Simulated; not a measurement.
# Au2Br6Cs2, PBE: a self-consistent calculation at fixed positions

Program: an electronic-structure code (development build), plane waves with its own PAW datasets. The cell is strained, with displaced atoms. It was generated, and needn't be a real material.

## Input

Lengths are in Å, energies in eV and positions fractional. Keys for the starting density, mixing and convergence are left out.

```yaml
crystal:
  lattice:
    - [0.12667, 7.405608, 0.026792]
    - [7.860927, 0.12667, 0.187338]
    - [3.85729, 3.746616, -5.634095]
  atoms:
    - { symbol: Au, position: [0.015623, 0.018345, 0.002283] }
    - { symbol: Au, position: [0.490508, 0.512902, 0.006751] }
    - { symbol: Br, position: [0.223984, 0.225192, 0.0305] }
    - { symbol: Br, position: [0.202634, 0.777042, 0.002946] }
    - { symbol: Br, position: [0.757228, 0.772712, 0.005379] }
    - { symbol: Br, position: [0.780922, 0.237565, 0.994694] }
    - { symbol: Br, position: [0.668357, 0.688033, 0.610152] }
    - { symbol: Br, position: [0.273675, 0.27848, 0.417715] }
    - { symbol: Cs, position: [0.791083, 0.263676, 0.487123] }
    - { symbol: Cs, position: [0.256721, 0.749702, 0.499731] }
kpoints:
  mp_grid: { grid: [3, 3, 3], shift: [0.5, 0.0, 0.0] }
magnetization:
  spin_polarized: false
scf:
  occupations: { method: fermi_dirac }
  lower_state_search: "off"
hamiltonian:
  pseudopotentials: { kind: paw }
  xc: pbe
basis:
  ecutwfc: 420
```

## Result

- Free energy: -54347.2607 eV per cell, -5434.7261 eV per atom (its zero depends on the PAW datasets)
- Energy extrapolated to zero smearing: -54347.2496 eV per cell
- Valence electrons: 98
- k-points at the start of the run: 14
- Spin: not polarised

Electrons near each atom are the smooth valence density's integral over a sphere (radii in Å: Au 1.40, Br 1.40, Cs 1.40). The spheres may overlap, only waves up to 11 Å⁻¹ are summed, and the values aren't ionic charges.

| Atom | Electrons |
|---|---|
| Au 1 | 17.98 |
| Au 2 | 17.98 |
| Br 3 | 6.12 |
| Br 4 | 6.23 |
| Br 5 | 6.02 |
| Br 6 | 6.15 |
| Br 7 | 6.26 |
| Br 8 | 6.18 |
| Cs 9 | 6.69 |
| Cs 10 | 6.68 |

Long-wave Fourier components of the smooth valence density, as its integral over the cell times exp(-iG·r), in electrons:

| h k l | d, Å | Re | Im |
|---|---|---|---|
| 0 1 0 | 6.627 | -0.78 | -0.94 |
| 0 1 1 | 6.340 | -1.10 | -0.29 |
| 1 0 0 | 6.237 | 1.64 | -3.27 |
| 1 0 1 | 6.204 | -1.36 | -2.19 |
| 0 0 1 | 5.736 | 32.9 | -1.82 |
| 1 1 1 | 5.477 | 30.4 | -0.04 |
| 1 -1 0 | 5.299 | 31.1 | 4.24 |
| 1 1 0 | 4.037 | 30.7 | -7.63 |
| 1 -1 1 | 3.948 | 30.4 | -0.44 |
| 0 2 1 | 3.925 | 28.6 | -4.14 |
| 1 1 2 | 3.889 | 29.6 | -5.12 |
| 1 -1 -1 | 3.840 | 30.2 | 1.23 |
| 2 0 1 | 3.701 | 27.6 | -2.61 |
| 0 1 -1 | 3.504 | 8.51 | 0.45 |

This state isn't known to be the ground state.
